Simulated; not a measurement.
# Ti2N2Br2, HSE06: a self-consistent calculation at fixed positions

Program: an electronic-structure code (development build), plane waves with its own PAW datasets. The cell is strained, with displaced atoms. It was generated, and needn't be a real material.

## Input

Lengths are in Å, energies in eV and positions fractional. Keys for the starting density, mixing and convergence are left out.

```yaml
crystal:
  lattice:
    - [3.890957, 0.006438, 0.052416]
    - [0.005491, 3.470235, 0.102054]
    - [0.111212, 0.253901, 7.922072]
  atoms:
    - { symbol: Ti, position: [0.993016, 0.515414, 0.08103], spin: 1.0 }
    - { symbol: Ti, position: [0.495079, 0.969911, 0.921032], spin: 1.0 }
    - { symbol: "N", position: [0.994508, 0.985993, 0.959603] }
    - { symbol: "N", position: [0.492879, 0.503607, 0.061417] }
    - { symbol: Br, position: [0.009165, 0.98255, 0.331972] }
    - { symbol: Br, position: [0.50176, 0.47564, 0.674218] }
kpoints:
  mp_grid: { grid: [3, 3, 1], shift: [0, 0, 0] }
magnetization:
  spin_polarized: true
scf:
  occupations: { method: methfessel_paxton, width: 0.0142 }
hamiltonian:
  pseudopotentials: { kind: paw }
  xc: hse06
basis:
  ecutwfc: 420
```

## Result

The hybrid ran on the mesh above. Its free energy and density were then corrected to a 5×5×3 mesh, by adding the change that a PBE run showed between the two meshes.

- Free energy: -11344.2083 eV per cell, -1890.7014 eV per atom (its zero depends on the PAW datasets)
- Valence electrons: 48
- k-points at the start of the run: 5
- Spin: collinear, with every site's spin moment under 0.01 μB

Electrons near each atom are the smooth valence density's integral over a sphere (radii in Å: Ti 1.40, N 1.02, Br 1.40). The spheres may overlap, only waves up to 11 Å⁻¹ are summed, and the values aren't ionic charges.

| Atom | Electrons |
|---|---|
| Ti 1 | 11.81 |
| Ti 2 | 11.60 |
| N 3 | 5.13 |
| N 4 | 5.07 |
| Br 5 | 6.12 |
| Br 6 | 6.13 |

Long-wave Fourier components of the smooth valence density, as the integral over the cell of the density times exp(-iG·r), in electrons:

| h k l | d, Å | Re | Im |
|---|---|---|---|
| 0 0 1 | 7.909 | 22.2 | -0.64 |
| 0 0 2 | 3.954 | 11.0 | -0.79 |
| 1 0 0 | 3.890 | 0.01 | -0.14 |
| 1 0 1 | 3.529 | -0.04 | -11.6 |
| 0 1 0 | 3.465 | -0.09 | 2.57 |
| 1 0 -1 | 3.453 | 0.02 | 11.6 |
| 0 1 1 | 3.248 | 0.37 | 6.12 |
| 0 1 -1 | 3.105 | -0.40 | -1.51 |
| 1 0 2 | 2.812 | 0.95 | -3.40 |
| 1 0 -2 | 2.736 | 0.13 | 3.69 |
| 0 1 2 | 2.689 | -0.34 | 19.9 |
| 0 0 3 | 2.636 | 8.76 | -0.99 |
| 1 1 0 | 2.590 | -2.23 | -0.18 |
| 1 -1 0 | 2.585 | -2.28 | -0.54 |

This state isn't known to be the ground state. A hybrid can settle in a wrong state on a partly filled d or f shell, so these values are doubtful.
